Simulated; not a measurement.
# Fe2C2O6, r2SCAN: a self-consistent calculation at fixed positions

Program: an electronic-structure code (development build), plane waves with its own PAW datasets. The cell is a slab in vacuum. It was generated, and needn't be a real material.

## Input

Lengths are in Å, energies in eV and positions fractional. Keys for the starting density, mixing and convergence are left out.

```yaml
crystal:
  lattice:
    - [6.873274, 0.0, 0.0]
    - [0.917609, -5.086023, 0.0]
    - [0.0, 0.0, 13.932856]
  atoms:
    - { symbol: Fe, position: [0.417324, 0.577771, 0.138785], spin: 4.0 }
    - { symbol: Fe, position: [0.935057, 0.596859, 0.139543], spin: -4.0 }
    - { symbol: C, position: [0.67083, 0.066762, 0.143141], spin: 0.0 }
    - { symbol: C, position: [0.188194, 0.08721, 0.149504], spin: 0.0 }
    - { symbol: O, position: [0.694573, 0.085826, 0.050149], spin: 0.0 }
    - { symbol: O, position: [0.326213, 0.418277, 0.020839], spin: 0.0 }
    - { symbol: O, position: [0.043222, 0.737643, 0.028444], spin: 0.0 }
    - { symbol: O, position: [0.680457, 0.57758, 0.073466], spin: 0.0 }
    - { symbol: O, position: [0.053975, 0.209311, 0.091915], spin: 0.0 }
    - { symbol: O, position: [0.285696, 0.929893, 0.09077], spin: 0.0 }
kpoints:
  mp_grid: { grid: [3, 4, 1], shift: [0.5, 0.0, 0.0] }
magnetization:
  spin_polarized: true
scf:
  occupations: { method: fermi_dirac }
hamiltonian:
  pseudopotentials: { kind: paw }
  xc: r2scan
basis:
  ecutwfc: 500
```

## Result

- Free energy: -12866.7736 eV per cell, -1286.6774 eV per atom (its zero depends on the PAW datasets)
- Energy extrapolated to zero smearing: -12866.7606 eV per cell
- Valence electrons: 76
- k-points at the start of the run: 7
- Spin: collinear
- Total spin moment of the cell: about 2.0 μB

Electrons near each atom are the smooth valence density's integral over a sphere (radii in Å: Fe 1.40, C 1.06, O 0.95). The spheres may overlap, only waves up to 11 Å⁻¹ are summed, and the values aren't ionic charges. The spin moments are the program's own, from other spheres that don't overlap.

| Atom | Electrons | Spin moment, μB |
|---|---|---|
| Fe 1 | 15.23 | 3.37 |
| Fe 2 | 15.21 | -3.41 |
| C 3 | 3.90 | 0.00 |
| C 4 | 5.12 | 0.04 |
| O 5 | 5.66 | -0.01 |
| O 6 | 5.25 | 1.26 |
| O 7 | 5.31 | 0.65 |
| O 8 | 5.48 | -0.20 |
| O 9 | 5.86 | -0.03 |
| O 10 | 5.94 | 0.14 |

Long-wave Fourier components of the smooth valence density, as its integral over the cell times exp(-iG·r), in electrons:

| h k l | d, Å | Re | Im |
|---|---|---|---|
| 0 0 1 | 13.933 | 57.5 | -42.5 |
| 0 0 2 | 6.966 | 16.7 | -57.2 |
| 1 0 0 | 6.764 | 2.94 | -5.14 |
| 1 0 1 | 6.085 | 0.08 | -5.40 |
| 1 0 -1 | 6.085 | 4.61 | -2.44 |
| 0 1 0 | 5.086 | -16.7 | 10.8 |
| 1 0 2 | 4.853 | -1.65 | -3.44 |
| 1 0 -2 | 4.853 | 3.56 | 0.75 |
| 0 1 1 | 4.778 | -3.68 | 18.3 |
| 0 1 -1 | 4.778 | -18.9 | -3.93 |
| 0 0 3 | 4.644 | -16.9 | -40.1 |
| 1 1 0 | 4.463 | 1.75 | 2.63 |
| 1 1 1 | 4.251 | -0.77 | 3.23 |
| 1 1 -1 | 4.251 | 4.50 | 3.73 |

This state isn't known to be the ground state.
